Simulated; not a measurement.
# Si2Li2Ga2, PBE: a self-consistent calculation at fixed positions

Program: an electronic-structure code (development build), plane waves with its own PAW datasets. The cell is strained, with displaced atoms. It was generated, and needn't be a real material.

## Input

Lengths are in Å, energies in eV and positions fractional. Keys for the starting density, mixing and convergence are left out.

```yaml
crystal:
  lattice:
    - [-3.085536, 6.21974, 3.113457]
    - [3.094015, 0.012303, 3.09733]
    - [3.082663, 3.096606, 0.023655]
  atoms:
    - { symbol: Si, position: [0.230865, 0.832865, 0.470626] }
    - { symbol: Si, position: [0.748757, 0.256849, 0.499715] }
    - { symbol: Li, position: [0.968686, 0.985602, 0.052544] }
    - { symbol: Li, position: [0.485289, 0.477515, 0.045338] }
    - { symbol: Ga, position: [0.107082, 0.372536, 0.238138] }
    - { symbol: Ga, position: [0.648629, 0.863023, 0.21321] }
kpoints:
  mp_grid: { grid: [3, 5, 5], shift: [0.0, 0.0, 0.0] }
magnetization:
  spin_polarized: false
scf:
  occupations: { method: fermi_dirac }
  lower_state_search: "off"
hamiltonian:
  pseudopotentials: { kind: paw }
  xc: pbe
basis:
  ecutwfc: 420
```

## Result

- Free energy: -9246.9289 eV per cell, -1541.1548 eV per atom (its zero depends on the PAW datasets)
- Energy extrapolated to zero smearing: -9246.9128 eV per cell
- Valence electrons: 40
- k-points at the start of the run: 38
- Spin: not polarised

Electrons near each atom are the smooth valence density's integral over a sphere (radii in Å: Si 1.40, Li 1.40, Ga 1.40). The spheres may overlap, only waves up to 11 Å⁻¹ are summed, and the values aren't ionic charges.

| Atom | Electrons |
|---|---|
| Si 1 | 3.05 |
| Si 2 | 3.16 |
| Li 3 | 2.82 |
| Li 4 | 2.58 |
| Ga 5 | 12.11 |
| Ga 6 | 12.07 |

Long-wave Fourier components of the smooth valence density, as the integral over the cell of the density times exp(-iG·r), in electrons:

| h k l | d, Å | Re | Im |
|---|---|---|---|
| 1 0 0 | 7.158 | 2.60 | 2.45 |
| 0 1 1 | 3.730 | 0.69 | 1.71 |
| 0 1 0 | 3.722 | 0.40 | 0.08 |
| 1 0 1 | 3.722 | 0.39 | -0.61 |
| 1 1 1 | 3.586 | -2.76 | 19.7 |
| 2 0 0 | 3.579 | -0.08 | -18.4 |
| 1 -1 0 | 3.567 | 2.26 | 18.6 |
| 0 0 1 | 3.549 | 3.63 | -21.0 |
| 2 0 1 | 3.100 | -12.2 | -1.71 |
| 1 1 0 | 3.089 | -12.6 | 0.01 |
| 1 -1 -1 | 3.086 | -11.9 | 5.65 |
| 2 1 1 | 2.855 | -2.14 | 1.76 |
| 2 -1 0 | 2.839 | -3.92 | 4.04 |
| 1 0 -1 | 2.822 | -2.16 | 3.21 |

This state isn't known to be the ground state.
